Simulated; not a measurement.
# HoDy2CoO5, PBE: a self-consistent calculation at fixed positions

Program: an electronic-structure code (development build), plane waves with its own PAW datasets. The cell is a known structure type with other elements put in, then strained and with its atoms displaced. It was generated, and needn't be a real material.

## Input

Lengths are in Å, energies in eV and positions fractional. Keys for the starting density, mixing and convergence are left out.

```yaml
crystal:
  lattice:
    - [0.058458, 5.613441, -0.094238]
    - [3.748177, 0.037831, 0.023281]
    - [1.867714, 2.918902, -5.638379]
  atoms:
    - { symbol: Ho, position: [0.986843, 0.972093, 0.014055] }
    - { symbol: Dy, position: [0.715408, 0.216927, 0.597345] }
    - { symbol: Dy, position: [0.314351, 0.816425, 0.412762] }
    - { symbol: Co, position: [0.504297, 0.536918, 0.014958] }
    - { symbol: O, position: [0.474657, 0.982441, 0.019413] }
    - { symbol: O, position: [0.142333, 0.395073, 0.287524] }
    - { symbol: O, position: [0.592481, 0.332817, 0.327735] }
    - { symbol: O, position: [0.882814, 0.650792, 0.679218] }
    - { symbol: O, position: [0.449574, 0.701505, 0.684261] }
kpoints:
  mp_grid: { grid: [4, 5, 3], shift: [0.5, 0.0, 0.5] }
magnetization:
  spin_polarized: false
scf:
  occupations: { method: fermi_dirac }
  lower_state_search: "off"
hamiltonian:
  pseudopotentials: { kind: paw }
  xc: pbe
basis:
  ecutwfc: 420
```

## Result

- Free energy: -40491.6956 eV per cell, -4499.0773 eV per atom (its zero depends on the PAW datasets)
- Energy extrapolated to zero smearing: -40490.6465 eV per cell
- Valence electrons: 108
- k-points at the start of the run: 30
- Spin: not polarised

Electrons near each atom are the smooth valence density's integral over a sphere (radii in Å: Ho 1.40, Dy 1.40, Co 1.39, O 0.95). The spheres may overlap, only waves up to 11 Å⁻¹ are summed, and the values aren't ionic charges.

| Atom | Electrons |
|---|---|
| Ho 1 | 18.81 |
| Dy 2 | 18.27 |
| Dy 3 | 18.22 |
| Co 4 | 17.56 |
| O 5 | 5.83 |
| O 6 | 5.66 |
| O 7 | 5.67 |
| O 8 | 5.68 |
| O 9 | 5.66 |

Long-wave Fourier components of the smooth valence density, as its integral over the cell times exp(-iG·r), in electrons:

| h k l | d, Å | Re | Im |
|---|---|---|---|
| 0 0 1 | 5.600 | 1.55 | -3.01 |
| 1 0 1 | 5.085 | -13.3 | 0.88 |
| 1 0 0 | 4.950 | -15.4 | 2.61 |
| 0 1 0 | 3.568 | 4.44 | 6.84 |
| 0 1 1 | 3.540 | 3.67 | 5.65 |
| 1 0 2 | 3.158 | 17.7 | -1.77 |
| 1 1 1 | 3.147 | 1.18 | 2.22 |
| 1 -1 0 | 3.087 | -4.23 | 0.80 |
| 1 0 -1 | 3.061 | 20.7 | -1.73 |
| 2 0 1 | 2.805 | 36.6 | -2.25 |
| 0 0 2 | 2.800 | 26.6 | -7.21 |
| 1 1 2 | 2.752 | 37.7 | -7.04 |
| 1 -1 1 | 2.737 | 40.3 | 0.68 |
| 1 1 0 | 2.734 | 36.7 | -4.38 |

This state isn't known to be the ground state.
